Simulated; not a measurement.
# Sn2S2Ni3, a composed functional: a self-consistent calculation at fixed positions

Program: an electronic-structure code (development build), plane waves with its own PAW datasets. The cell is strained, with displaced atoms. It was generated, and needn't be a real material.

## Input

Lengths are in Å, energies in eV and positions fractional. Keys for the starting density, mixing and convergence are left out.

```yaml
crystal:
  lattice:
    - [5.355465, 0.010206, -0.006114]
    - [2.631402, 4.643228, -0.008227]
    - [2.620394, 1.524721, 4.407201]
  atoms:
    - { symbol: Sn, position: [0.539165, 0.427418, 0.522578] }
    - { symbol: S, position: [0.132347, 0.262685, 0.189405] }
    - { symbol: S, position: [0.813049, 0.719548, 0.785018] }
    - { symbol: Sn, position: [0.937245, 0.048382, 0.013382] }
    - { symbol: Ni, position: [0.028151, 0.498303, 0.490561] }
    - { symbol: Ni, position: [0.487361, 0.024301, 0.546257] }
    - { symbol: Ni, position: [0.399832, 0.533916, 0.043296] }
kpoints:
  mp_grid: { grid: [4, 4, 4], shift: [0.5, 0.0, 0.5] }
magnetization:
  spin_polarized: false
scf:
  occupations: { method: fermi_dirac }
  lower_state_search: "off"
hamiltonian:
  pseudopotentials: { kind: paw }
  xc: { exchange: { slater: 0.54, rpw86: 0.46 }, correlation: lyp }
basis:
  ecutwfc: 420
```

## Result

- Free energy: -31036.1894 eV per cell, -4433.7413 eV per atom (its zero depends on the PAW datasets)
- Energy extrapolated to zero smearing: -31036.1246 eV per cell
- Valence electrons: 94
- k-points at the start of the run: 32
- Spin: not polarised

Electrons near each atom are the smooth valence density's integral over a sphere (radii in Å: Sn 1.40, S 1.32, Ni 1.38). The spheres may overlap, only waves up to 11 Å⁻¹ are summed, and the values aren't ionic charges.

| Atom | Electrons |
|---|---|
| Sn 1 | 12.43 |
| S 2 | 5.57 |
| S 3 | 5.73 |
| Sn 4 | 12.36 |
| Ni 5 | 18.45 |
| Ni 6 | 18.02 |
| Ni 7 | 18.06 |

Long-wave Fourier components of the smooth valence density, as its integral over the cell times exp(-iG·r), in electrons:

| h k l | d, Å | Re | Im |
|---|---|---|---|
| 0 0 1 | 4.412 | -13.1 | 0.14 |
| 1 0 0 | 4.399 | -9.04 | -5.92 |
| 0 1 0 | 4.387 | -15.9 | -7.04 |
| 1 1 1 | 4.346 | 40.4 | -7.29 |
| 1 1 0 | 3.812 | -3.24 | 11.1 |
| 1 0 1 | 3.797 | -0.56 | -8.48 |
| 0 1 1 | 3.786 | -0.65 | 12.9 |
| 1 0 -1 | 2.704 | 9.48 | 0.52 |
| 0 1 -1 | 2.703 | 4.39 | -0.64 |
| 1 -1 0 | 2.687 | -2.23 | 9.32 |
| 2 1 1 | 2.678 | 5.73 | -6.76 |
| 1 1 2 | 2.674 | 6.29 | 6.65 |
| 1 2 1 | 2.668 | 2.01 | -1.53 |
| 1 1 -1 | 2.310 | 32.4 | 6.33 |

This state isn't known to be the ground state.
